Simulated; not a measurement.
# Br8Pb4, r2SCAN: a self-consistent calculation at fixed positions

Program: an electronic-structure code (development build), plane waves with its own PAW datasets. The cell is strained, with displaced atoms. It was generated, and needn't be a real material.

## Input

Lengths are in Å, energies in eV and positions fractional. Keys for the starting density, mixing and convergence are left out.

```yaml
crystal:
  lattice:
    - [8.021418, -0.104279, -0.081456]
    - [-0.123442, 9.562868, -0.042892]
    - [-0.047828, -0.021275, 4.677512]
  atoms:
    - { symbol: Br, position: [0.854746, 0.076767, 0.248522] }
    - { symbol: Br, position: [0.137042, 0.919031, 0.776311] }
    - { symbol: Br, position: [0.350011, 0.413456, 0.265644] }
    - { symbol: Br, position: [0.644737, 0.580132, 0.742896] }
    - { symbol: Br, position: [0.471135, 0.839589, 0.266644] }
    - { symbol: Br, position: [0.53382, 0.182727, 0.723521] }
    - { symbol: Br, position: [0.973468, 0.6455, 0.249893] }
    - { symbol: Br, position: [0.017717, 0.335392, 0.755044] }
    - { symbol: Pb, position: [0.25367, 0.094608, 0.261451] }
    - { symbol: Pb, position: [0.730487, 0.926496, 0.753265] }
    - { symbol: Pb, position: [0.767021, 0.399242, 0.254916] }
    - { symbol: Pb, position: [0.262918, 0.585914, 0.7555] }
kpoints:
  mp_grid: { grid: [3, 2, 4], shift: [0.0, 0.0, 0.5] }
magnetization:
  spin_polarized: false
scf:
  occupations: { method: fermi_dirac }
  lower_state_search: "off"
hamiltonian:
  pseudopotentials: { kind: paw }
  xc: r2scan
basis:
  ecutwfc: 500
```

## Result

- Free energy: -70038.6582 eV per cell, -5836.5548 eV per atom (its zero depends on the PAW datasets)
- Energy extrapolated to zero smearing: -70038.6582 eV per cell
- Valence electrons: 112
- k-points at the start of the run: 12
- Spin: not polarised

Electrons near each atom are the smooth valence density's integral over a sphere (radii in Å: Br 1.40, Pb 1.40). The spheres may overlap, only waves up to 11 Å⁻¹ are summed, and the values aren't ionic charges.

| Atom | Electrons |
|---|---|
| Br 1 | 6.14 |
| Br 2 | 6.10 |
| Br 3 | 6.12 |
| Br 4 | 6.10 |
| Br 5 | 6.08 |
| Br 6 | 6.09 |
| Br 7 | 6.09 |
| Br 8 | 6.09 |
| Pb 9 | 11.74 |
| Pb 10 | 11.77 |
| Pb 11 | 11.76 |
| Pb 12 | 11.74 |

Long-wave Fourier components of the smooth valence density, as the integral over the cell of the density times exp(-iG·r), in electrons:

| h k l | d, Å | Re | Im |
|---|---|---|---|
| 0 1 0 | 9.560 | -0.24 | -3.36 |
| 1 0 0 | 8.018 | -0.97 | 0.53 |
| 1 -1 0 | 6.224 | -2.53 | 2.71 |
| 1 1 0 | 6.066 | 0.38 | -0.31 |
| 0 2 0 | 4.780 | 19.5 | 0.07 |
| 0 0 1 | 4.677 | -1.51 | -0.07 |
| 0 1 -1 | 4.217 | 14.0 | 1.61 |
| 0 1 1 | 4.185 | -13.7 | 1.32 |
| 1 -2 0 | 4.154 | 20.6 | 0.61 |
| 1 0 -1 | 4.076 | 2.83 | 2.46 |
| 1 2 0 | 4.060 | -18.3 | 0.77 |
| 2 0 0 | 4.009 | -24.7 | 1.63 |
| 1 0 1 | 4.004 | 1.39 | -2.72 |
| 1 -1 -1 | 3.756 | 20.7 | -0.08 |

This state isn't known to be the ground state.
